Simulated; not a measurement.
# Dy4Ge4Al2, PBE: a self-consistent calculation at fixed positions

Program: an electronic-structure code (development build), plane waves with its own PAW datasets. The cell matches entry 2208444 of the Crystallography Open Database, at 1.012 times its volume per atom.

## Input

Lengths are in Å, energies in eV and positions fractional. Keys for the starting density, mixing and convergence are left out.

```yaml
crystal:
  lattice:
    - [7.047419, 0.0, 0.0]
    - [0.0, 7.047419, 0.0]
    - [0.0, 0.0, 4.308374]
  atoms:
    - { symbol: Dy, position: [0.17662, 0.67662, 0.5] }
    - { symbol: Dy, position: [0.32338, 0.17662, 0.5] }
    - { symbol: Dy, position: [0.82338, 0.32338, 0.5] }
    - { symbol: Dy, position: [0.67662, 0.82338, 0.5] }
    - { symbol: Ge, position: [0.6275, 0.1275, 0.0] }
    - { symbol: Ge, position: [0.8725, 0.6275, 0.0] }
    - { symbol: Ge, position: [0.3725, 0.8725, 0.0] }
    - { symbol: Ge, position: [0.1275, 0.3725, 0.0] }
    - { symbol: Al, position: [0.0, 0.0, 0.0] }
    - { symbol: Al, position: [0.5, 0.5, 0.0] }
kpoints:
  mp_grid: { grid: [3, 3, 4], shift: [0.0, 0.0, 0.0] }
magnetization:
  spin_polarized: false
scf:
  occupations: { method: fermi_dirac }
  lower_state_search: "off"
hamiltonian:
  pseudopotentials: { kind: paw }
  xc: pbe
basis:
  ecutwfc: 420
```

## Result

- Free energy: -60669.2120 eV per cell, -6066.9212 eV per atom (its zero depends on the PAW datasets)
- Energy extrapolated to zero smearing: -60667.7036 eV per cell
- Valence electrons: 142
- k-points at the start of the run: 9
- Spin: not polarised

Electrons near each atom are the smooth valence density's integral over a sphere (radii in Å: Dy 1.40, Ge 1.40, Al 1.40). The spheres may overlap, only waves up to 11 Å⁻¹ are summed, and the values aren't ionic charges.

| Atom | Electrons |
|---|---|
| Dy 1 | 17.95 |
| Dy 2 | 17.95 |
| Dy 3 | 17.95 |
| Dy 4 | 17.95 |
| Ge 5 | 13.15 |
| Ge 6 | 13.15 |
| Ge 7 | 13.15 |
| Ge 8 | 13.15 |
| Al 9 | 1.90 |
| Al 10 | 1.90 |

Long-wave Fourier components of the smooth valence density, as the integral over the cell of the density times exp(-iG·r), in electrons:

| h k l | d, Å | Re | Im |
|---|---|---|---|
| 1 1 0 | 4.983 | -33.0 | 0.00 |
| 1 -1 0 | 4.983 | -33.0 | 0.00 |
| 0 0 1 | 4.308 | -13.8 | 0.00 |
| 0 2 0 | 3.524 | -33.5 | 0.00 |
| 2 0 0 | 3.524 | -33.5 | 0.00 |
| 1 1 1 | 3.259 | -7.71 | 0.00 |
| 1 1 -1 | 3.259 | -7.71 | 0.00 |
| 1 -1 1 | 3.259 | -7.71 | 0.00 |
| 1 -1 -1 | 3.259 | -7.71 | 0.00 |
| 1 2 0 | 3.152 | -8.58 | 0.00 |
| 1 -2 0 | 3.152 | 8.58 | 0.00 |
| 2 1 0 | 3.152 | 8.58 | 0.00 |
| 2 -1 0 | 3.152 | -8.58 | 0.00 |
| 0 2 1 | 2.728 | 27.8 | 0.00 |

This state isn't known to be the ground state. Spin polarisation was switched off, and a magnetic state may lie much lower.
